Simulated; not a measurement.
# Sr2Se2Cu2F2, BLYP: a self-consistent calculation at fixed positions

Program: an electronic-structure code (development build), plane waves with its own PAW datasets. The cell is a known structure type with other elements put in, at an estimated volume. It was generated, and needn't be a real material.

## Input

Lengths are in Å, energies in eV and positions fractional. Keys for the starting density, mixing and convergence are left out.

```yaml
crystal:
  lattice:
    - [4.07689693, 0.0, 0.0]
    - [0.0, 4.07689693, 0.0]
    - [0.0, 0.0, 8.92362287]
  atoms:
    - { symbol: Sr, position: [0.25, 0.25, 0.1677] }
    - { symbol: Sr, position: [0.75, 0.75, 0.8323] }
    - { symbol: Se, position: [0.25, 0.25, 0.6648] }
    - { symbol: Se, position: [0.75, 0.75, 0.3352] }
    - { symbol: Cu, position: [0.25, 0.75, 0.0] }
    - { symbol: Cu, position: [0.75, 0.25, 0.0] }
    - { symbol: F, position: [0.25, 0.75, 0.5] }
    - { symbol: F, position: [0.75, 0.25, 0.5] }
kpoints:
  mp_grid: { grid: [5, 5, 2], shift: [0.0, 0.0, 0.0] }
magnetization:
  spin_polarized: false
scf:
  occupations: { method: fermi_dirac }
  lower_state_search: "off"
hamiltonian:
  pseudopotentials: { kind: paw }
  xc: blyp
basis:
  ecutwfc: 420
```

## Result

- Free energy: -32957.5283 eV per cell, -4119.6910 eV per atom (its zero depends on the PAW datasets)
- Energy extrapolated to zero smearing: -32957.3629 eV per cell
- Valence electrons: 104
- k-points at the start of the run: 12
- Spin: not polarised

Electrons near each atom are the smooth valence density's integral over a sphere (radii in Å: Sr 1.40, Se 1.40, Cu 1.40, F 0.96). The spheres may overlap, only waves up to 11 Å⁻¹ are summed, and the values aren't ionic charges.

| Atom | Electrons |
|---|---|
| Sr 1 | 8.42 |
| Sr 2 | 8.42 |
| Se 3 | 14.68 |
| Se 4 | 14.68 |
| Cu 5 | 18.70 |
| Cu 6 | 18.70 |
| F 7 | 6.59 |
| F 8 | 6.59 |

Long-wave Fourier components of the smooth valence density, as its integral over the cell times exp(-iG·r), in electrons:

| h k l | d, Å | Re | Im |
|---|---|---|---|
| 0 0 1 | 8.924 | 16.3 | 0.00 |
| 0 0 2 | 4.462 | 26.5 | 0.00 |
| 0 1 1 | 3.708 | 11.0 | 0.00 |
| 0 1 -1 | 3.708 | -11.0 | 0.00 |
| 1 0 1 | 3.708 | 11.0 | 0.00 |
| 1 0 -1 | 3.708 | -11.0 | 0.00 |
| 0 1 2 | 3.010 | -27.0 | 0.00 |
| 0 1 -2 | 3.010 | 27.0 | 0.00 |
| 1 0 2 | 3.010 | -27.0 | 0.00 |
| 1 0 -2 | 3.010 | 27.0 | 0.00 |
| 0 0 3 | 2.974 | 30.5 | 0.00 |
| 1 1 0 | 2.883 | 9.52 | 0.00 |
| 1 -1 0 | 2.883 | -9.52 | 0.00 |
| 1 1 1 | 2.743 | 23.7 | 0.00 |

This state isn't known to be the ground state.
